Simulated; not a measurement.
# HfGa2Ni, PBE: a self-consistent calculation at fixed positions

Program: an electronic-structure code (development build), plane waves with its own PAW datasets. The cell is a known structure type with other elements put in, then strained and with its atoms displaced. It was generated, and needn't be a real material.

## Input

Lengths are in Å, energies in eV and positions fractional. Keys for the starting density, mixing and convergence are left out.

```yaml
crystal:
  lattice:
    - [-0.001418, 3.051691, 3.059979]
    - [3.076628, -0.015941, 3.074502]
    - [3.063453, 3.053038, -0.002766]
  atoms:
    - { symbol: Hf, position: [0.00353, 0.009512, 0.012739] }
    - { symbol: Ga, position: [0.231402, 0.257232, 0.235711] }
    - { symbol: Ga, position: [0.741698, 0.765799, 0.717881] }
    - { symbol: Ni, position: [0.520717, 0.530313, 0.480075] }
kpoints:
  mp_grid: { grid: [5, 5, 5], shift: [0.5, 0.0, 0.0] }
magnetization:
  spin_polarized: false
scf:
  occupations: { method: fermi_dirac }
  lower_state_search: "off"
hamiltonian:
  pseudopotentials: { kind: paw }
  xc: pbe
basis:
  ecutwfc: 420
```

## Result

- Free energy: -29127.4101 eV per cell, -7281.8525 eV per atom (its zero depends on the PAW datasets)
- Energy extrapolated to zero smearing: -29127.3733 eV per cell
- Valence electrons: 70
- k-points at the start of the run: 63
- Spin: not polarised

Electrons near each atom are the smooth valence density's integral over a sphere (radii in Å: Hf 1.40, Ga 1.40, Ni 1.38). The spheres may overlap, only waves up to 11 Å⁻¹ are summed, and the values aren't ionic charges.

| Atom | Electrons |
|---|---|
| Hf 1 | 24.31 |
| Ga 2 | 12.44 |
| Ga 3 | 12.44 |
| Ni 4 | 17.73 |

Long-wave Fourier components of the smooth valence density, as its integral over the cell times exp(-iG·r), in electrons:

| h k l | d, Å | Re | Im |
|---|---|---|---|
| 0 1 0 | 3.558 | 5.33 | 1.61 |
| 0 0 1 | 3.538 | 3.49 | -3.57 |
| 1 0 0 | 3.535 | 5.29 | 1.53 |
| 1 1 1 | 3.533 | 4.48 | -0.28 |
| 0 1 1 | 3.071 | 12.9 | -4.75 |
| 1 1 0 | 3.069 | 12.3 | -6.04 |
| 1 0 1 | 3.060 | 13.4 | -6.13 |
| 1 2 1 | 2.175 | 38.0 | -5.87 |
| 0 1 -1 | 2.173 | 38.2 | -6.40 |
| 1 -1 0 | 2.173 | 39.0 | 3.48 |
| 1 0 -1 | 2.166 | 38.6 | -2.96 |
| 1 1 2 | 2.163 | 37.8 | 0.46 |
| 2 1 1 | 2.161 | 37.7 | -2.45 |
| 0 2 1 | 1.856 | 1.40 | 0.28 |

This state isn't known to be the ground state.
